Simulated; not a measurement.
# GeBaAg2Se3S, r2SCAN: a self-consistent calculation at fixed positions

Program: an electronic-structure code (development build), plane waves with its own PAW datasets. The cell is a crystal's, with a point defect. It was generated, and needn't be a real material.

## Input

Lengths are in Å, energies in eV and positions fractional. Keys for the starting density, mixing and convergence are left out.

```yaml
crystal:
  lattice:
    - [-3.552099, 3.649783, 4.108998]
    - [3.601892, -3.642512, 4.145182]
    - [3.544628, 3.635252, -4.102599]
  atoms:
    - { symbol: Ge, position: [0.473827, 0.503644, 0.964079] }
    - { symbol: Ba, position: [0.981559, 0.012933, 0.948165] }
    - { symbol: Ag, position: [0.716237, 0.22808, 0.483321] }
    - { symbol: Ag, position: [0.306265, 0.771237, 0.478816] }
    - { symbol: Se, position: [0.804224, 0.822437, 0.358468] }
    - { symbol: Se, position: [0.481758, 0.535661, 0.66521] }
    - { symbol: Se, position: [0.13539, 0.514401, 0.945538] }
    - { symbol: S, position: [0.536162, 0.130579, 0.987118] }
kpoints:
  mp_grid: { grid: [4, 4, 4], shift: [0.5, 0.5, 0.5] }
magnetization:
  spin_polarized: false
scf:
  occupations: { method: fermi_dirac, width: 0.0966 }
  lower_state_search: "off"
hamiltonian:
  pseudopotentials: { kind: paw }
  xc: r2scan
total_charge: -1
basis:
  ecutwfc: 500
```

## Result

- Free energy: -42810.8111 eV per cell, -5351.3514 eV per atom (its zero depends on the PAW datasets)
- Energy extrapolated to zero smearing: -42810.7621 eV per cell
- Valence electrons: 117
- k-points at the start of the run: 32
- Spin: not polarised

Electrons near each atom are the smooth valence density's integral over a sphere (radii in Å: Ge 1.40, Ba 1.40, Ag 1.40, Se 1.40, S 1.32). The spheres may overlap, only waves up to 11 Å⁻¹ are summed, and the values aren't ionic charges.

| Atom | Electrons |
|---|---|
| Ge 1 | 13.69 |
| Ba 2 | 7.37 |
| Ag 3 | 18.00 |
| Ag 4 | 18.02 |
| Se 5 | 15.20 |
| Se 6 | 15.49 |
| Se 7 | 15.30 |
| S 8 | 5.28 |

Long-wave Fourier components of the smooth valence density, as its integral over the cell times exp(-iG·r), in electrons:

| h k l | d, Å | Re | Im |
|---|---|---|---|
| 1 0 0 | 5.467 | -19.2 | 1.69 |
| 0 1 -1 | 5.457 | -24.4 | 10.1 |
| 0 1 0 | 5.435 | -19.2 | 13.3 |
| 1 0 -1 | 5.371 | -2.95 | -5.95 |
| 1 -1 0 | 5.107 | -1.17 | 19.0 |
| 0 0 1 | 5.096 | -12.7 | 7.08 |
| 1 1 -1 | 4.127 | -25.3 | -4.54 |
| 1 -1 1 | 3.643 | 12.0 | 8.20 |
| 1 -1 -1 | 3.573 | 22.8 | -0.62 |
| 1 1 0 | 3.223 | 33.0 | 18.7 |
| 0 2 -1 | 3.221 | 35.7 | -33.5 |
| 2 0 -1 | 3.198 | 28.9 | -38.9 |
| 1 1 -2 | 3.192 | 40.0 | 18.3 |
| 1 -2 1 | 3.026 | 3.22 | -12.2 |

This state isn't known to be the ground state.
